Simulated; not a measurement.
# MgBr2, RPBE: a self-consistent calculation at fixed positions

Program: an electronic-structure code (development build), plane waves with its own PAW datasets. The cell is a known structure type with other elements put in, at an estimated volume. It was generated, and needn't be a real material.

## Input

Lengths are in Å, energies in eV and positions fractional. Keys for the starting density, mixing and convergence are left out.

```yaml
crystal:
  lattice:
    - [3.983832, 0.0, 0.0]
    - [-1.991916, 3.4501, 0.0]
    - [0.0, -2.300064, 6.344995]
  atoms:
    - { symbol: Mg, position: [0.0, 0.0, 0.0] }
    - { symbol: Br, position: [0.25, 0.5, 0.75] }
    - { symbol: Br, position: [0.75, 0.5, 0.25] }
kpoints:
  mp_grid: { grid: [5, 6, 3], shift: [0.0, 0.5, 0.5] }
magnetization:
  spin_polarized: false
scf:
  occupations: { method: fermi_dirac, width: 0.0418 }
  lower_state_search: "off"
hamiltonian:
  pseudopotentials: { kind: paw }
  xc: rpbe
basis:
  ecutwfc: 420
```

## Result

- Free energy: -7509.9527 eV per cell, -2503.3176 eV per atom (its zero depends on the PAW datasets)
- Energy extrapolated to zero smearing: -7509.9527 eV per cell
- Valence electrons: 24
- k-points at the start of the run: 45
- Spin: not polarised

Electrons near each atom are the smooth valence density's integral over a sphere (radii in Å: Mg 1.40, Br 1.40). The spheres may overlap, only waves up to 11 Å⁻¹ are summed, and the values aren't ionic charges.

| Atom | Electrons |
|---|---|
| Mg 1 | 8.69 |
| Br 2 | 6.10 |
| Br 3 | 6.10 |

Long-wave Fourier components of the smooth valence density, as the integral over the cell of the density times exp(-iG·r), in electrons:

| h k l | d, Å | Re | Im |
|---|---|---|---|
| 0 0 1 | 6.345 | 8.84 | 0.00 |
| 0 1 -1 | 3.395 | 7.32 | 0.00 |
| 1 0 0 | 3.395 | 7.32 | 0.00 |
| 1 -1 0 | 3.395 | 7.32 | 0.00 |
| 0 1 0 | 3.244 | 0.64 | 0.00 |
| 1 0 -1 | 3.244 | 0.64 | 0.00 |
| 1 -1 1 | 3.244 | 0.64 | 0.00 |
| 0 0 2 | 3.172 | 0.86 | 0.00 |
| 0 1 -2 | 2.793 | 11.8 | 0.00 |
| 1 0 1 | 2.793 | 11.8 | 0.00 |
| 1 -1 -1 | 2.793 | 11.8 | 0.00 |
| 0 1 1 | 2.557 | 6.44 | 0.00 |
| 1 0 -2 | 2.557 | 6.44 | 0.00 |
| 1 -1 2 | 2.557 | 6.44 | 0.00 |

This state isn't known to be the ground state.
